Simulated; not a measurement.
# CaMgCl2O6, r2SCAN: a self-consistent calculation at fixed positions

Program: an electronic-structure code (development build), plane waves with its own PAW datasets. The cell is a known structure type with other elements put in, at an estimated volume. It was generated, and needn't be a real material.

## Input

Lengths are in Å, energies in eV and positions fractional. Keys for the starting density, mixing and convergence are left out.

```yaml
crystal:
  lattice:
    - [2.677891, 4.638235, 0.0]
    - [-2.677891, 4.638235, 0.0]
    - [0.0, -3.092157, 6.006765]
  atoms:
    - { symbol: Ca, position: [0.0, 0.0, 0.0] }
    - { symbol: Mg, position: [0.5, 0.5, 0.5] }
    - { symbol: Cl, position: [0.24327, 0.24327, 0.72981] }
    - { symbol: Cl, position: [0.75673, 0.75673, 0.27019] }
    - { symbol: O, position: [0.4889, 0.9623, 0.7329] }
    - { symbol: O, position: [0.2817, 0.4889, 0.7329] }
    - { symbol: O, position: [0.9623, 0.2817, 0.7329] }
    - { symbol: O, position: [0.5111, 0.0377, 0.2671] }
    - { symbol: O, position: [0.7183, 0.5111, 0.2671] }
    - { symbol: O, position: [0.0377, 0.7183, 0.2671] }
kpoints:
  mp_grid: { grid: [4, 4, 3], shift: [0.0, 0.0, 0.0] }
magnetization:
  spin_polarized: false
scf:
  occupations: { method: gaussian, width: 0.0612 }
  lower_state_search: "off"
hamiltonian:
  pseudopotentials: { kind: paw }
  xc: r2scan
basis:
  ecutwfc: 500
```

## Result

- Free energy: -9309.6913 eV per cell, -930.9691 eV per atom (its zero depends on the PAW datasets)
- Energy extrapolated to zero smearing: -9309.6888 eV per cell
- Valence electrons: 70
- k-points at the start of the run: 26
- Spin: not polarised

Electrons near each atom are the smooth valence density's integral over a sphere (radii in Å: Ca 1.40, Mg 1.40, Cl 1.28, O 0.95). The spheres may overlap, only waves up to 11 Å⁻¹ are summed, and the values aren't ionic charges.

| Atom | Electrons |
|---|---|
| Ca 1 | 8.21 |
| Mg 2 | 8.71 |
| Cl 3 | 10.17 |
| Cl 4 | 10.17 |
| O 5 | 6.05 |
| O 6 | 6.05 |
| O 7 | 6.05 |
| O 8 | 6.05 |
| O 9 | 6.05 |
| O 10 | 6.05 |

Long-wave Fourier components of the smooth valence density, as its integral over the cell times exp(-iG·r), in electrons:

| h k l | d, Å | Re | Im |
|---|---|---|---|
| 0 0 1 | 6.007 | -5.70 | 0.00 |
| 0 1 0 | 4.492 | -2.91 | 0.00 |
| 1 0 0 | 4.492 | -2.91 | 0.00 |
| 1 1 -1 | 4.492 | -2.91 | 0.00 |
| 1 1 0 | 4.124 | -2.54 | 0.00 |
| 0 1 -1 | 4.124 | -2.54 | 0.00 |
| 1 0 -1 | 4.124 | -2.54 | 0.00 |
| 1 1 -2 | 3.232 | 27.6 | 0.00 |
| 0 1 1 | 3.232 | 27.6 | 0.00 |
| 1 0 1 | 3.232 | 27.6 | 0.00 |
| 0 0 2 | 3.003 | -19.1 | 0.00 |
| 0 1 -2 | 2.846 | 3.11 | 0.00 |
| 1 0 -2 | 2.846 | 3.11 | 0.00 |
| 1 1 1 | 2.846 | 3.11 | 0.00 |

This state isn't known to be the ground state.
